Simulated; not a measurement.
# ZrGaNi2, PBE: a self-consistent calculation at fixed positions

Program: an electronic-structure code (development build), plane waves with its own PAW datasets. The cell is a crystal's, with a point defect. It was generated, and needn't be a real material.

## Input

Lengths are in Å, energies in eV and positions fractional. Keys for the starting density, mixing and convergence are left out.

```yaml
crystal:
  lattice:
    - [-0.011891, 3.784966, 0.023997]
    - [3.883959, -0.011891, -0.007809]
    - [1.946113, 1.855566, -4.942693]
  atoms:
    - { symbol: Zr, position: [0.985409, 0.021859, 0.00588] }
    - { symbol: Ga, position: [0.362823, 0.357726, 0.220005] }
    - { symbol: Ni, position: [0.747703, 0.225523, 0.505376] }
    - { symbol: Ni, position: [0.223374, 0.812599, 0.489994] }
kpoints:
  mp_grid: { grid: [5, 5, 4], shift: [0.0, 0.5, 0.0] }
magnetization:
  spin_polarized: false
scf:
  occupations: { method: fermi_dirac }
  lower_state_search: "off"
hamiltonian:
  pseudopotentials: { kind: paw }
  xc: pbe
basis:
  ecutwfc: 420
```

## Result

- Free energy: -19645.6748 eV per cell, -4911.4187 eV per atom (its zero depends on the PAW datasets)
- Energy extrapolated to zero smearing: -19645.6119 eV per cell
- Valence electrons: 61
- k-points at the start of the run: 51
- Spin: not polarised

Electrons near each atom are the smooth valence density's integral over a sphere (radii in Å: Zr 1.40, Ga 1.40, Ni 1.38). The spheres may overlap, only waves up to 11 Å⁻¹ are summed, and the values aren't ionic charges.

| Atom | Electrons |
|---|---|
| Zr 1 | 9.83 |
| Ga 2 | 12.62 |
| Ni 3 | 17.55 |
| Ni 4 | 17.69 |

Long-wave Fourier components of the smooth valence density, as the integral over the cell of the density times exp(-iG·r), in electrons:

| h k l | d, Å | Re | Im |
|---|---|---|---|
| 0 0 1 | 4.950 | -21.2 | -11.8 |
| 0 1 1 | 3.621 | -8.47 | 4.08 |
| 0 1 0 | 3.611 | 8.69 | -9.68 |
| 1 0 0 | 3.550 | 2.68 | -6.64 |
| 1 0 1 | 3.521 | -5.34 | 4.83 |
| 1 -1 0 | 2.719 | -10.1 | -4.21 |
| 1 1 1 | 2.702 | -12.4 | 3.14 |
| 0 1 2 | 2.520 | 11.3 | 6.38 |
| 0 1 -1 | 2.510 | 2.17 | -5.52 |
| 1 0 -1 | 2.503 | 8.97 | -5.74 |
| 0 0 2 | 2.475 | 21.3 | -2.53 |
| 1 0 2 | 2.472 | 11.3 | 8.14 |
| 1 -1 -1 | 2.395 | 28.3 | 13.2 |
| 1 1 0 | 2.378 | 26.1 | 6.70 |

This state isn't known to be the ground state. Spin polarisation was switched off, and a magnetic state may lie much lower.
